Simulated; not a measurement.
# Nd2Pd2P2, PBE: a self-consistent calculation at fixed positions

Program: an electronic-structure code (development build), plane waves with its own PAW datasets. The cell is strained, with displaced atoms. It was generated, and needn't be a real material.

## Input

Lengths are in Å, energies in eV and positions fractional. Keys for the starting density, mixing and convergence are left out.

```yaml
crystal:
  lattice:
    - [2.064294, 3.582203, -0.01843]
    - [-2.090196, 3.597157, -0.019829]
    - [0.002547, -0.040192, 7.566199]
  atoms:
    - { symbol: Nd, position: [0.954881, 0.040159, 0.485504] }
    - { symbol: Nd, position: [0.981666, 0.049856, 0.976447] }
    - { symbol: Pd, position: [0.680246, 0.658897, 0.770042] }
    - { symbol: Pd, position: [0.258987, 0.386272, 0.246049] }
    - { symbol: P, position: [0.302542, 0.339242, 0.756165] }
    - { symbol: P, position: [0.663328, 0.665631, 0.254027] }
kpoints:
  mp_grid: { grid: [5, 5, 3], shift: [0.5, 0.5, 0.5] }
magnetization:
  spin_polarized: true
scf:
  occupations: { method: fermi_dirac }
hamiltonian:
  pseudopotentials: { kind: paw }
  xc: pbe
basis:
  ecutwfc: 420
```

## Result

- Free energy: -30125.3069 eV per cell, -5020.8845 eV per atom (its zero depends on the PAW datasets)
- Energy extrapolated to zero smearing: -30125.2319 eV per cell
- Valence electrons: 74
- k-points at the start of the run: 38
- Spin: collinear
- Total spin moment of the cell: about 6.3 μB

Electrons near each atom are the smooth valence density's integral over a sphere (radii in Å: Nd 1.40, Pd 1.40, P 1.39). The spheres may overlap, only waves up to 11 Å⁻¹ are summed, and the values aren't ionic charges. The spin moments are the program's own, from other spheres that don't overlap.

| Atom | Electrons | Spin moment, μB |
|---|---|---|
| Nd 1 | 11.60 | 3.12 |
| Nd 2 | 11.69 | 3.04 |
| Pd 3 | 17.71 | -0.05 |
| Pd 4 | 17.70 | -0.04 |
| P 5 | 4.98 | -0.04 |
| P 6 | 5.04 | -0.04 |

Long-wave Fourier components of the smooth valence density, as its integral over the cell times exp(-iG·r), in electrons:

| h k l | d, Å | Re | Im |
|---|---|---|---|
| 0 0 1 | 7.566 | 2.50 | 0.56 |
| 0 0 2 | 3.783 | -15.7 | 7.12 |
| 0 1 0 | 3.607 | -4.36 | -2.04 |
| 1 1 0 | 3.590 | -2.02 | -2.35 |
| 1 0 0 | 3.585 | 7.22 | 1.71 |
| 0 1 -1 | 3.263 | 13.3 | -2.45 |
| 1 1 -1 | 3.256 | -18.1 | -3.70 |
| 0 1 1 | 3.248 | -15.8 | 3.59 |
| 1 0 -1 | 3.245 | 19.1 | 3.46 |
| 1 0 1 | 3.233 | -20.0 | -3.90 |
| 1 1 1 | 3.230 | 15.6 | -1.48 |
| 0 1 -2 | 2.618 | 26.3 | -5.96 |
| 1 1 -2 | 2.618 | 20.6 | -1.78 |
| 1 0 -2 | 2.608 | 19.3 | 2.02 |

This state isn't known to be the ground state. An open f shell has many self-consistent states, and a run often ends in a higher one.
